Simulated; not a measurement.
# NbN, r2SCAN +U: a self-consistent calculation at fixed positions

Program: an electronic-structure code (development build), plane waves with its own PAW datasets. The cell is a known structure type with other elements put in, at an estimated volume. It was generated, and needn't be a real material.

## Input

Lengths are in Å, energies in eV and positions fractional. Keys for the starting density, mixing and convergence are left out.

```yaml
crystal:
  lattice:
    - [0.0, 2.24365387, 2.24365387]
    - [2.24365387, 0.0, 2.24365387]
    - [2.24365387, 2.24365387, 0.0]
  atoms:
    - { symbol: Nb, position: [0.0, 0.0, 0.0], spin: 2.0 }
    - { symbol: "N", position: [0.5, 0.5, 0.5] }
kpoints:
  mp_grid: { grid: [7, 7, 7], shift: [0.0, 0.0, 0.0] }
magnetization:
  spin_polarized: true
scf:
  occupations: { method: fermi_dirac, width: 0.0116 }
hamiltonian:
  pseudopotentials: { kind: paw }
  xc: r2scan
  hubbard:
    projectors: all-electron-ortho-atomic
    sites: [{ species: Nb, l: d, u_eff: 3.98 }]
basis:
  ecutwfc: 500
```

## Result

- Free energy: -4946.1680 eV per cell, -2473.0840 eV per atom (its zero depends on the PAW datasets)
- Energy extrapolated to zero smearing: -4946.1680 eV per cell
- Valence electrons: 18
- k-points at the start of the run: 172 (the crystal's symmetry wasn't imposed)
- Spin: collinear, with every site's spin moment under 0.01 μB

Electrons near each atom are the smooth valence density's integral over a sphere (radii in Å: Nb 1.40, N 1.02). The spheres may overlap, only waves up to 11 Å⁻¹ are summed, and the values aren't ionic charges.

| Atom | Electrons |
|---|---|
| Nb 1 | 11.52 |
| N 2 | 5.09 |

Eigenvalues of the Hubbard occupation matrices (spin up; spin down):

- Nb 1 4d: 0.19 0.28 0.30 0.30 0.82; 0.19 0.28 0.29 0.30 0.82

Long-wave Fourier components of the smooth valence density, as its integral over the cell times exp(-iG·r), in electrons:

| h k l | d, Å | Re | Im |
|---|---|---|---|
| 0 0 1 | 2.591 | 2.58 | 0.00 |
| 0 1 0 | 2.591 | 2.66 | 0.00 |
| 1 0 0 | 2.591 | 2.58 | 0.00 |
| 1 1 1 | 2.591 | 2.66 | 0.00 |
| 0 1 1 | 2.244 | 7.09 | 0.00 |
| 1 0 1 | 2.244 | 7.13 | 0.00 |
| 1 1 0 | 2.244 | 7.09 | 0.00 |
| 1 2 1 | 1.587 | 3.52 | 0.00 |
| 2 1 1 | 1.587 | 3.37 | 0.00 |
| 0 1 -1 | 1.587 | 3.37 | 0.00 |
| 1 0 -1 | 1.587 | 3.21 | 0.00 |
| 1 1 2 | 1.587 | 3.37 | 0.00 |
| 1 -1 0 | 1.587 | 3.37 | 0.00 |
| 0 1 2 | 1.353 | 0.43 | 0.00 |

This state isn't known to be the ground state.
